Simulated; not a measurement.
# N2Zn2Li2, r2SCAN: a self-consistent calculation at fixed positions

Program: an electronic-structure code (development build), plane waves with its own PAW datasets. The cell is disordered. It was generated, and needn't be a real material.

## Input

Lengths are in Å, energies in eV and positions fractional. Keys for the starting density, mixing and convergence are left out.

```yaml
crystal:
  lattice:
    - [5.10209, 0.535123, 0.04538]
    - [0.379017, 3.378647, -0.08581]
    - [-0.546059, -0.524877, 3.752383]
  atoms:
    - { symbol: "N", position: [0.775517, 0.37185, 0.568174] }
    - { symbol: "N", position: [0.920865, 0.091942, 0.181015] }
    - { symbol: Zn, position: [0.996822, 0.822563, 0.671983] }
    - { symbol: Zn, position: [0.224586, 0.389213, 0.155167] }
    - { symbol: Li, position: [0.449183, 0.042132, 0.642234] }
    - { symbol: Li, position: [0.629075, 0.623213, 0.107261] }
kpoints:
  mp_grid: { grid: [4, 6, 5], shift: [0.5, 0.0, 0.0] }
magnetization:
  spin_polarized: false
scf:
  occupations: { method: fermi_dirac, width: 0.0151 }
  lower_state_search: "off"
hamiltonian:
  pseudopotentials: { kind: paw }
  xc: r2scan
basis:
  ecutwfc: 500
```

## Result

- Free energy: -7828.5094 eV per cell, -1304.7516 eV per atom (its zero depends on the PAW datasets)
- Energy extrapolated to zero smearing: -7828.5094 eV per cell
- Valence electrons: 40
- k-points at the start of the run: 60
- Spin: not polarised

Electrons near each atom are the smooth valence density's integral over a sphere (radii in Å: N 1.02, Zn 1.40, Li 1.40). The spheres may overlap, only waves up to 11 Å⁻¹ are summed, and the values aren't ionic charges.

| Atom | Electrons |
|---|---|
| N 1 | 4.73 |
| N 2 | 4.74 |
| Zn 3 | 11.82 |
| Zn 4 | 11.46 |
| Li 5 | 2.92 |
| Li 6 | 3.18 |

Long-wave Fourier components of the smooth valence density, as the integral over the cell of the density times exp(-iG·r), in electrons:

| h k l | d, Å | Re | Im |
|---|---|---|---|
| 1 0 0 | 4.979 | 12.6 | -2.64 |
| 0 0 1 | 3.743 | -0.70 | -1.07 |
| 0 1 0 | 3.284 | -2.05 | -1.49 |
| 1 0 -1 | 3.171 | 3.48 | -9.28 |
| 1 1 0 | 3.023 | 0.84 | 8.37 |
| 1 0 1 | 2.840 | -7.74 | -2.22 |
| 0 1 -1 | 2.676 | 5.84 | -10.6 |
| 1 1 -1 | 2.634 | -1.89 | -4.23 |
| 1 -1 0 | 2.526 | 6.75 | -0.45 |
| 2 0 0 | 2.489 | 0.41 | 0.48 |
| 0 1 1 | 2.303 | -12.6 | 3.04 |
| 2 1 0 | 2.199 | 13.1 | 15.7 |
| 2 0 -1 | 2.191 | -2.94 | -13.1 |
| 1 -1 1 | 2.152 | 17.6 | 4.68 |

This state isn't known to be the ground state.
